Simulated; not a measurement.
# K2Li2Se2, a composed functional: a self-consistent calculation at fixed positions

Program: an electronic-structure code (development build), plane waves with its own PAW datasets. The cell is a known structure type with other elements put in, then strained and with its atoms displaced. It was generated, and needn't be a real material.

## Input

Lengths are in Å, energies in eV and positions fractional. Keys for the starting density, mixing and convergence are left out.

```yaml
crystal:
  lattice:
    - [2.721999, 4.687651, 0.022411]
    - [-2.745219, 4.701057, 0.012057]
    - [0.017005, 0.032683, 9.007714]
  atoms:
    - { symbol: K, position: [0.006689, 0.002023, 0.99618] }
    - { symbol: K, position: [0.996799, 0.003108, 0.507451] }
    - { symbol: Li, position: [0.659667, 0.665239, 0.239941] }
    - { symbol: Li, position: [0.351463, 0.333573, 0.750311] }
    - { symbol: Se, position: [0.338082, 0.320894, 0.243717] }
    - { symbol: Se, position: [0.662331, 0.673227, 0.752604] }
kpoints:
  mp_grid: { grid: [4, 4, 2], shift: [0.5, 0.5, 0.0] }
magnetization:
  spin_polarized: false
scf:
  occupations: { method: gaussian, width: 0.1759 }
  lower_state_search: "off"
hamiltonian:
  pseudopotentials: { kind: paw }
  xc: { exchange: r2scan, correlation: pbesol }
basis:
  ecutwfc: 500
```

## Result

- Free energy: -14477.0083 eV per cell, -2412.8347 eV per atom (its zero depends on the PAW datasets)
- Energy extrapolated to zero smearing: -14477.0083 eV per cell
- Valence electrons: 56
- k-points at the start of the run: 16
- Spin: not polarised

Electrons near each atom are the smooth valence density's integral over a sphere (radii in Å: K 1.40, Li 1.40, Se 1.40). The spheres may overlap, only waves up to 11 Å⁻¹ are summed, and the values aren't ionic charges.

| Atom | Electrons |
|---|---|
| K 1 | 7.79 |
| K 2 | 7.78 |
| Li 3 | 2.22 |
| Li 4 | 2.22 |
| Se 5 | 14.91 |
| Se 6 | 14.92 |

Long-wave Fourier components of the smooth valence density, as the integral over the cell of the density times exp(-iG·r), in electrons:

| h k l | d, Å | Re | Im |
|---|---|---|---|
| 0 0 1 | 9.008 | 1.05 | 0.57 |
| 0 1 0 | 4.735 | -1.04 | -0.45 |
| 1 0 0 | 4.714 | -3.46 | -0.05 |
| 1 1 0 | 4.694 | -2.90 | -0.56 |
| 0 0 2 | 4.504 | -18.0 | -1.18 |
| 0 1 1 | 4.192 | -20.4 | -0.11 |
| 0 1 -1 | 4.190 | 19.7 | -0.15 |
| 1 0 1 | 4.189 | -19.5 | -0.20 |
| 1 1 1 | 4.175 | 18.2 | 0.74 |
| 1 0 -1 | 4.165 | 18.6 | -0.90 |
| 1 1 -1 | 4.150 | -19.1 | -1.15 |
| 1 0 2 | 3.268 | 24.1 | -0.07 |
| 0 1 2 | 3.264 | 22.0 | 0.09 |
| 0 1 -2 | 3.263 | 23.9 | -0.08 |

This state isn't known to be the ground state.
